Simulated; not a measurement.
# TbIrO6Ba2, a composed functional: a self-consistent calculation at fixed positions

Program: an electronic-structure code (development build), plane waves with its own PAW datasets. The cell is a slab in vacuum. It was generated, and needn't be a real material.

## Input

Lengths are in Å, energies in eV and positions fractional. Keys for the starting density, mixing and convergence are left out.

```yaml
crystal:
  lattice:
    - [5.999076, 0.0, 0.0]
    - [3.025696, 5.24764, 0.0]
    - [0.0, 0.0, 14.475904]
  atoms:
    - { symbol: Tb, position: [0.500577, 0.537971, 0.038544], spin: 6.0 }
    - { symbol: Ir, position: [0.195959, 0.230885, 0.205308], spin: -1.0 }
    - { symbol: O, position: [0.390281, 0.33543, 0.140856], spin: 0.0 }
    - { symbol: O, position: [0.014366, 0.531929, 0.302569], spin: 0.0 }
    - { symbol: O, position: [0.014672, 0.069419, 0.285793], spin: 0.0 }
    - { symbol: O, position: [0.337041, 0.925294, 0.130983], spin: 0.0 }
    - { symbol: O, position: [0.505932, 0.041257, 0.286713], spin: 0.0 }
    - { symbol: O, position: [0.909344, 0.356743, 0.13209], spin: 0.0 }
    - { symbol: Ba, position: [0.564904, 0.544991, 0.292966], spin: 0.0 }
    - { symbol: Ba, position: [0.883751, 0.895416, 0.138329], spin: 0.0 }
kpoints:
  mp_grid: { grid: [4, 4, 1], shift: [0.0, 0.5, 0.0] }
magnetization:
  spin_polarized: true
scf:
  occupations: { method: fermi_dirac }
hamiltonian:
  pseudopotentials: { kind: paw }
  xc:
    exchange: { pbe: { weight: 1.0, kappa: 1.231, mu: 0.1392 } }
    correlation: lda
basis:
  ecutwfc: 420
```

## Result

- Free energy: -37113.5595 eV per cell, -3711.3559 eV per atom (its zero depends on the PAW datasets)
- Energy extrapolated to zero smearing: -37113.3573 eV per cell
- Valence electrons: 92
- k-points at the start of the run: 8
- Spin: collinear
- Total spin moment of the cell: about 3.6 μB

Electrons near each atom are the smooth valence density's integral over a sphere (radii in Å: Tb 1.40, Ir 1.40, O 0.95, Ba 1.40). The spheres may overlap, only waves up to 11 Å⁻¹ are summed, and the values aren't ionic charges. The spin moments are the program's own, from other spheres that don't overlap.

| Atom | Electrons | Spin moment, μB |
|---|---|---|
| Tb 1 | 16.78 | 5.39 |
| Ir 2 | 16.72 | -0.62 |
| O 3 | 5.78 | -0.06 |
| O 4 | 5.47 | -0.31 |
| O 5 | 5.52 | -0.12 |
| O 6 | 5.67 | -0.05 |
| O 7 | 5.53 | -0.31 |
| O 8 | 5.73 | -0.11 |
| Ba 9 | 7.33 | -0.01 |
| Ba 10 | 7.38 | -0.01 |

Long-wave Fourier components of the smooth valence density, as the integral over the cell of the density times exp(-iG·r), in electrons:

| h k l | d, Å | Re | Im |
|---|---|---|---|
| 0 0 1 | 14.476 | 33.0 | -67.4 |
| 0 0 2 | 7.238 | -23.3 | -28.3 |
| 0 1 0 | 5.248 | -10.6 | -13.4 |
| 1 1 0 | 5.219 | 1.16 | -12.7 |
| 1 0 0 | 5.197 | -8.72 | -12.0 |
| 0 1 1 | 4.934 | -25.3 | -1.84 |
| 0 1 -1 | 4.934 | 4.47 | -1.99 |
| 1 1 1 | 4.910 | 1.87 | 4.74 |
| 1 1 -1 | 4.910 | 20.3 | -13.7 |
| 1 0 1 | 4.891 | -23.4 | -6.56 |
| 1 0 -1 | 4.891 | -1.05 | -2.64 |
| 0 0 3 | 4.825 | -1.38 | 1.92 |
| 0 1 2 | 4.248 | -21.6 | 16.1 |
| 0 1 -2 | 4.248 | -6.30 | 13.8 |

This state isn't known to be the ground state. An open f shell has many self-consistent states, and a run often ends in a higher one.
